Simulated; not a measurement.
# YBi, PBE with spin-orbit coupling: a self-consistent calculation at fixed positions

Program: an electronic-structure code (development build), plane waves with its own PAW datasets. The cell is a known structure type with other elements put in, at an estimated volume. It was generated, and needn't be a real material.

## Input

Lengths are in Å, energies in eV and positions fractional. Keys for the starting density, mixing and convergence are left out.

```yaml
crystal:
  lattice:
    - [0.0, 3.116418, 3.116418]
    - [3.116418, 0.0, 3.116418]
    - [3.116418, 3.116418, 0.0]
  atoms:
    - { symbol: "Y", position: [0.0, 0.0, 0.0] }
    - { symbol: Bi, position: [0.5, 0.5, 0.5] }
kpoints:
  mp_grid: { grid: [5, 5, 5], shift: [0.0, 0.0, 0.0] }
magnetization:
  noncollinear: true
  spin_orbit: true
scf:
  occupations: { method: fermi_dirac }
hamiltonian:
  pseudopotentials: { kind: paw_fr }
  xc: pbe
basis:
  ecutwfc: 420
```

## Result

- Free energy: -16289.6005 eV per cell, -8144.8003 eV per atom (its zero depends on the PAW datasets)
- Energy extrapolated to zero smearing: -16289.5936 eV per cell
- Valence electrons: 26
- k-points at the start of the run: 10
- Spin: spinor wavefunctions, with every site's spin moment under 0.01 μB

Electrons near each atom are the smooth valence density's integral over a sphere (radii in Å: Y 1.40, Bi 1.40). The spheres may overlap, only waves up to 11 Å⁻¹ are summed, and the values aren't ionic charges.

| Atom | Electrons |
|---|---|
| Y 1 | 8.84 |
| Bi 2 | 13.14 |

Long-wave Fourier components of the smooth valence density, as its integral over the cell times exp(-iG·r), in electrons:

| h k l | d, Å | Re | Im |
|---|---|---|---|
| 1 1 1 | 3.599 | -3.23 | 0.00 |
| 0 0 1 | 3.599 | -3.23 | 0.00 |
| 0 1 0 | 3.599 | -3.23 | 0.00 |
| 1 0 0 | 3.599 | -3.23 | 0.00 |
| 0 1 1 | 3.116 | 13.7 | 0.00 |
| 1 0 1 | 3.116 | 13.7 | 0.00 |
| 1 1 0 | 3.116 | 13.7 | 0.00 |
| 1 2 1 | 2.204 | 8.56 | 0.00 |
| 2 1 1 | 2.204 | 8.56 | 0.00 |
| 0 1 -1 | 2.204 | 8.56 | 0.00 |
| 1 0 -1 | 2.204 | 8.56 | 0.00 |
| 1 1 2 | 2.204 | 8.56 | 0.00 |
| 1 -1 0 | 2.204 | 8.56 | 0.00 |
| 0 1 2 | 1.879 | -1.25 | 0.00 |

This state isn't known to be the ground state.
